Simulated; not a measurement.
# Te6KVCs2, PBE: a self-consistent calculation at fixed positions

Program: an electronic-structure code (development build), plane waves with its own PAW datasets. The cell is a known structure type with other elements put in, at an estimated volume. It was generated, and needn't be a real material.

## Input

Lengths are in Å, energies in eV and positions fractional. Keys for the starting density, mixing and convergence are left out.

```yaml
crystal:
  lattice:
    - [0.0, 5.337236, 5.337236]
    - [5.337236, 0.0, 5.337236]
    - [5.337236, 5.337236, 0.0]
  atoms:
    - { symbol: Te, position: [0.785, 0.215, 0.215] }
    - { symbol: Te, position: [0.215, 0.785, 0.215] }
    - { symbol: Te, position: [0.215, 0.785, 0.785] }
    - { symbol: Te, position: [0.785, 0.215, 0.785] }
    - { symbol: Te, position: [0.215, 0.215, 0.785] }
    - { symbol: Te, position: [0.785, 0.785, 0.215] }
    - { symbol: K, position: [0.5, 0.5, 0.5] }
    - { symbol: V, position: [0.0, 0.0, 0.0] }
    - { symbol: Cs, position: [0.25, 0.25, 0.25] }
    - { symbol: Cs, position: [0.75, 0.75, 0.75] }
kpoints:
  mp_grid: { grid: [3, 3, 3], shift: [0.0, 0.0, 0.0] }
magnetization:
  spin_polarized: false
scf:
  occupations: { method: fermi_dirac }
  lower_state_search: "off"
hamiltonian:
  pseudopotentials: { kind: paw }
  xc: pbe
basis:
  ecutwfc: 420
```

## Result

- Free energy: -57668.9179 eV per cell, -5766.8918 eV per atom (its zero depends on the PAW datasets)
- Energy extrapolated to zero smearing: -57668.7182 eV per cell
- Valence electrons: 136
- k-points at the start of the run: 4
- Spin: not polarised

Electrons near each atom are the smooth valence density's integral over a sphere (radii in Å: Te 1.40, K 1.40, V 1.40, Cs 1.40). The spheres may overlap, only waves up to 11 Å⁻¹ are summed, and the values aren't ionic charges.

| Atom | Electrons |
|---|---|
| Te 1 | 14.29 |
| Te 2 | 14.29 |
| Te 3 | 14.29 |
| Te 4 | 14.29 |
| Te 5 | 14.29 |
| Te 6 | 14.29 |
| K 7 | 8.03 |
| V 8 | 13.96 |
| Cs 9 | 6.71 |
| Cs 10 | 6.71 |

Long-wave Fourier components of the smooth valence density, as its integral over the cell times exp(-iG·r), in electrons:

| h k l | d, Å | Re | Im |
|---|---|---|---|
| 0 0 1 | 6.163 | 22.0 | 0.00 |
| 0 1 0 | 6.163 | 22.0 | 0.00 |
| 1 0 0 | 6.163 | 22.0 | 0.00 |
| 1 1 1 | 6.163 | 22.0 | 0.00 |
| 0 1 1 | 5.337 | 35.1 | 0.00 |
| 1 0 1 | 5.337 | 35.1 | 0.00 |
| 1 1 0 | 5.337 | 35.1 | 0.00 |
| 0 1 -1 | 3.774 | 6.30 | 0.00 |
| 1 0 -1 | 3.774 | 6.30 | 0.00 |
| 1 1 2 | 3.774 | 6.30 | 0.00 |
| 1 2 1 | 3.774 | 6.30 | 0.00 |
| 1 -1 0 | 3.774 | 6.30 | 0.00 |
| 2 1 1 | 3.774 | 6.30 | 0.00 |
| 0 1 2 | 3.219 | 0.09 | 0.00 |

This state isn't known to be the ground state.
